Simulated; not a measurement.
# Pt2Mo, r2SCAN: a self-consistent calculation at fixed positions

Program: an electronic-structure code (development build), plane waves with its own PAW datasets. The cell is strained, with displaced atoms. It was generated, and needn't be a real material.

## Input

Lengths are in Å, energies in eV and positions fractional. Keys for the starting density, mixing and convergence are left out.

```yaml
crystal:
  lattice:
    - [-0.010604, -0.050506, 3.964236]
    - [2.785077, 0.005652, -0.007445]
    - [1.40632, 4.159876, -2.03904]
  atoms:
    - { symbol: Pt, position: [0.350218, 0.633804, 0.703107] }
    - { symbol: Pt, position: [0.640362, 0.350208, 0.29775] }
    - { symbol: Mo, position: [0.011879, 0.007721, 0.007973] }
kpoints:
  mp_grid: { grid: [5, 7, 4], shift: [0.0, 0.0, 0.0] }
magnetization:
  spin_polarized: false
scf:
  occupations: { method: fermi_dirac }
  lower_state_search: "off"
hamiltonian:
  pseudopotentials: { kind: paw }
  xc: r2scan
basis:
  ecutwfc: 500
```

## Result

- Free energy: -30041.7953 eV per cell, -10013.9318 eV per atom (its zero depends on the PAW datasets)
- Energy extrapolated to zero smearing: -30041.7623 eV per cell
- Valence electrons: 50
- k-points at the start of the run: 71
- Spin: not polarised

Electrons near each atom are the smooth valence density's integral over a sphere (radii in Å: Pt 1.40, Mo 1.40). The spheres may overlap, only waves up to 11 Å⁻¹ are summed, and the values aren't ionic charges.

| Atom | Electrons |
|---|---|
| Pt 1 | 17.28 |
| Pt 2 | 17.30 |
| Mo 3 | 12.76 |

Long-wave Fourier components of the smooth valence density, as its integral over the cell times exp(-iG·r), in electrons:

| h k l | d, Å | Re | Im |
|---|---|---|---|
| 0 0 1 | 4.131 | 2.00 | -0.48 |
| 1 0 -1 | 3.610 | -5.42 | -0.70 |
| 1 0 0 | 3.538 | -6.30 | -1.13 |
| 0 1 1 | 2.642 | -4.09 | -1.17 |
| 0 1 0 | 2.636 | -5.37 | -0.92 |
| 1 0 -2 | 2.289 | 20.4 | 0.67 |
| 1 -1 -1 | 2.284 | 21.0 | -0.15 |
| 1 1 0 | 2.273 | 20.8 | 0.59 |
| 1 0 1 | 2.235 | 19.4 | -0.26 |
| 0 0 2 | 2.065 | -6.67 | -0.41 |
| 1 -1 -2 | 2.014 | -0.21 | 0.39 |
| 1 1 -1 | 2.001 | 0.84 | -0.60 |
| 1 -1 0 | 1.984 | 1.37 | -0.06 |
| 1 1 1 | 1.982 | 0.28 | -1.03 |

This state isn't known to be the ground state.
